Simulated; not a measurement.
# TeCr, a composed functional: a self-consistent calculation at fixed positions

Program: an electronic-structure code (development build), plane waves with its own PAW datasets. The cell is a known structure type with other elements put in, at an estimated volume. It was generated, and needn't be a real material.

## Input

Lengths are in Å, energies in eV and positions fractional. Keys for the starting density, mixing and convergence are left out.

```yaml
crystal:
  lattice:
    - [0.0, 2.99798495, 2.99798495]
    - [2.99798495, 0.0, 2.99798495]
    - [2.99798495, 2.99798495, 0.0]
  atoms:
    - { symbol: Te, position: [0.0, 0.0, 0.0] }
    - { symbol: Cr, position: [0.5, 0.5, 0.5] }
kpoints:
  mp_grid: { grid: [5, 5, 5], shift: [0.0, 0.0, 0.0] }
magnetization:
  spin_polarized: false
scf:
  occupations: { method: fermi_dirac, width: 0.0786 }
  lower_state_search: "off"
hamiltonian:
  pseudopotentials: { kind: paw }
  xc:
    exchange: { pbe: { weight: 1.0, kappa: 0.914, mu: 0.2272 } }
    correlation: pbe
basis:
  ecutwfc: 420
```

## Result

- Free energy: -10367.9760 eV per cell, -5183.9880 eV per atom (its zero depends on the PAW datasets)
- Energy extrapolated to zero smearing: -10367.8655 eV per cell
- Valence electrons: 30
- k-points at the start of the run: 10
- Spin: not polarised

Electrons near each atom are the smooth valence density's integral over a sphere (radii in Å: Te 1.40, Cr 1.40). The spheres may overlap, only waves up to 11 Å⁻¹ are summed, and the values aren't ionic charges.

| Atom | Electrons |
|---|---|
| Te 1 | 14.04 |
| Cr 2 | 12.78 |

Long-wave Fourier components of the smooth valence density, as its integral over the cell times exp(-iG·r), in electrons:

| h k l | d, Å | Re | Im |
|---|---|---|---|
| 0 0 1 | 3.462 | 0.35 | 0.00 |
| 0 1 0 | 3.462 | 0.35 | 0.00 |
| 1 0 0 | 3.462 | 0.35 | 0.00 |
| 1 1 1 | 3.462 | 0.35 | 0.00 |
| 0 1 1 | 2.998 | 18.6 | 0.00 |
| 1 0 1 | 2.998 | 18.6 | 0.00 |
| 1 1 0 | 2.998 | 18.6 | 0.00 |
| 1 2 1 | 2.120 | 13.5 | 0.00 |
| 2 1 1 | 2.120 | 13.5 | 0.00 |
| 0 1 -1 | 2.120 | 13.5 | 0.00 |
| 1 0 -1 | 2.120 | 13.5 | 0.00 |
| 1 1 2 | 2.120 | 13.5 | 0.00 |
| 1 -1 0 | 2.120 | 13.5 | 0.00 |
| 0 1 2 | 1.808 | -0.79 | 0.00 |

This state isn't known to be the ground state.
